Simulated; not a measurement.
# As2Te2I2, a composed functional: a self-consistent calculation at fixed positions

Program: an electronic-structure code (development build), plane waves with its own PAW datasets. The cell is a known structure type with other elements put in, at an estimated volume, with no exact symmetry. It was generated, and needn't be a real material.

## Input

Lengths are in Å, energies in eV and positions fractional. Keys for the starting density, mixing and convergence are left out.

```yaml
crystal:
  lattice:
    - [7.76711038, 0.01205457, 0.01738573]
    - [0.43830073, 6.12265365, 4.04721003]
    - [-1.20142543, -1.0435677, 4.04243373]
  atoms:
    - { symbol: As, position: [0.720221, 0.504823, 0.629252] }
    - { symbol: As, position: [0.241179, 0.479222, 0.371449] }
    - { symbol: Te, position: [0.134944, 0.250233, 0.984924] }
    - { symbol: Te, position: [0.921084, 0.73466, 0.136288] }
    - { symbol: I, position: [0.649313, 0.222769, 0.219681] }
    - { symbol: I, position: [0.31159, 0.780805, 0.783208] }
kpoints:
  mp_grid: { grid: [3, 3, 5], shift: [0.0, 0.5, 0.5] }
magnetization:
  spin_polarized: false
scf:
  occupations: { method: fermi_dirac }
  lower_state_search: "off"
hamiltonian:
  pseudopotentials: { kind: paw }
  xc: { exchange: { slater: 0.31, rpw86: 0.69 }, correlation: lyp }
basis:
  ecutwfc: 420
```

## Result

- Free energy: -38528.9091 eV per cell, -6421.4849 eV per atom (its zero depends on the PAW datasets)
- Energy extrapolated to zero smearing: -38528.8969 eV per cell
- Valence electrons: 96
- k-points at the start of the run: 23
- Spin: not polarised

Electrons near each atom are the smooth valence density's integral over a sphere (radii in Å: As 1.40, Te 1.40, I 1.40). The spheres may overlap, only waves up to 11 Å⁻¹ are summed, and the values aren't ionic charges.

| Atom | Electrons |
|---|---|
| As 1 | 13.47 |
| As 2 | 13.70 |
| Te 3 | 13.94 |
| Te 4 | 13.92 |
| I 5 | 14.99 |
| I 6 | 15.01 |

Long-wave Fourier components of the smooth valence density, as its integral over the cell times exp(-iG·r), in electrons:

| h k l | d, Å | Re | Im |
|---|---|---|---|
| 1 0 0 | 7.377 | 5.46 | -6.01 |
| 0 1 0 | 6.938 | -23.0 | -1.43 |
| 1 1 0 | 5.500 | 4.07 | 4.60 |
| 1 -1 0 | 4.701 | -7.45 | -6.33 |
| 0 1 1 | 4.045 | 0.50 | -1.97 |
| 1 0 -1 | 4.036 | 3.46 | 1.01 |
| 0 0 1 | 3.949 | 7.80 | -7.51 |
| 1 -1 -1 | 3.938 | 4.35 | 2.22 |
| 2 0 0 | 3.688 | -28.8 | -9.89 |
| 2 1 0 | 3.490 | -19.6 | 7.52 |
| 0 2 0 | 3.469 | -20.6 | 0.66 |
| 1 2 0 | 3.347 | 4.30 | 3.26 |
| 1 1 1 | 3.253 | 27.6 | 6.56 |
| 2 0 -1 | 3.237 | 22.3 | 6.77 |

This state isn't known to be the ground state.
